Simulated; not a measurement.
# TeSnO6H6Y2, a composed functional: a self-consistent calculation at fixed positions

Program: an electronic-structure code (development build), plane waves with its own PAW datasets. The cell is a stack of two films. It was generated, and needn't be a real material.

## Input

Lengths are in Å, energies in eV and positions fractional. Keys for the starting density, mixing and convergence are left out.

```yaml
crystal:
  lattice:
    - [6.258962, -0.001821, -0.005852]
    - [0.00116, -3.98765, -0.00093]
    - [-0.00728, 0.001816, 7.785829]
  atoms:
    - { symbol: Te, position: [0.302748, 0.093008, 0.152669] }
    - { symbol: Sn, position: [0.807823, 0.108557, 0.160186] }
    - { symbol: O, position: [0.375461, 0.991625, 0.83298] }
    - { symbol: O, position: [0.035504, 0.45072, 0.89617] }
    - { symbol: O, position: [0.776046, 0.98637, 0.687965] }
    - { symbol: O, position: [0.914658, 0.467775, 0.45826] }
    - { symbol: O, position: [0.27092, 0.982175, 0.3961] }
    - { symbol: O, position: [0.510079, 0.467128, 0.60288] }
    - { symbol: H, position: [0.321972, 0.949193, 0.745004] }
    - { symbol: H, position: [0.145803, 0.466, 0.79647] }
    - { symbol: H, position: [0.936186, 0.959171, 0.702026] }
    - { symbol: H, position: [0.959179, 0.431997, 0.562371] }
    - { symbol: H, position: [0.160189, 0.958871, 0.489461] }
    - { symbol: H, position: [0.334934, 0.460644, 0.56881] }
    - { symbol: "Y", position: [0.641552, 0.962736, 0.436092] }
    - { symbol: "Y", position: [0.645139, 0.481408, 0.83447] }
kpoints:
  mp_grid: { grid: [3, 5, 3], shift: [0.0, 0.0, 0.0] }
magnetization:
  spin_polarized: false
scf:
  occupations: { method: tetrahedron }
  lower_state_search: "off"
hamiltonian:
  pseudopotentials: { kind: paw }
  xc: { exchange: { rpw86: 0.17, b88: 0.83 }, correlation: pbe }
basis:
  ecutwfc: 420
```

## Result

- Free energy: -24300.5764 eV per cell, -1518.7860 eV per atom (its zero depends on the PAW datasets)
- Valence electrons: 94
- k-points at the start of the run: 23
- Spin: not polarised

Electrons near each atom are the smooth valence density's integral over a sphere (radii in Å: Te 1.40, Sn 1.40, O 0.95, H 0.66, Y 1.40). The spheres may overlap, only waves up to 11 Å⁻¹ are summed, and the values aren't ionic charges.

| Atom | Electrons |
|---|---|
| Te 1 | 14.14 |
| Sn 2 | 12.35 |
| O 3 | 6.00 |
| O 4 | 5.68 |
| O 5 | 5.87 |
| O 6 | 5.88 |
| O 7 | 5.89 |
| O 8 | 5.81 |
| H 9 | 1.71 |
| H 10 | 0.90 |
| H 11 | 0.94 |
| H 12 | 1.37 |
| H 13 | 0.93 |
| H 14 | 0.72 |
| Y 15 | 9.12 |
| Y 16 | 8.97 |

Long-wave Fourier components of the smooth valence density, as its integral over the cell times exp(-iG·r), in electrons:

| h k l | d, Å | Re | Im |
|---|---|---|---|
| 0 0 1 | 7.786 | -0.74 | -2.57 |
| 1 0 0 | 6.259 | -8.47 | 7.86 |
| 1 0 -1 | 4.883 | 10.0 | -2.14 |
| 1 0 1 | 4.874 | -3.10 | -11.5 |
| 0 1 0 | 3.988 | 17.5 | -14.1 |
| 0 0 2 | 3.893 | -4.65 | -1.26 |
| 0 1 -1 | 3.550 | 9.40 | 11.6 |
| 0 1 1 | 3.549 | -5.64 | -27.3 |
| 1 1 0 | 3.364 | -7.57 | -8.81 |
| 1 -1 0 | 3.362 | -7.80 | -4.44 |
| 1 0 -2 | 3.308 | 1.36 | -2.06 |
| 1 0 2 | 3.303 | 5.95 | 1.37 |
| 2 0 0 | 3.130 | -14.3 | 10.2 |
| 1 1 -1 | 3.090 | 1.19 | -6.92 |

This state isn't known to be the ground state.
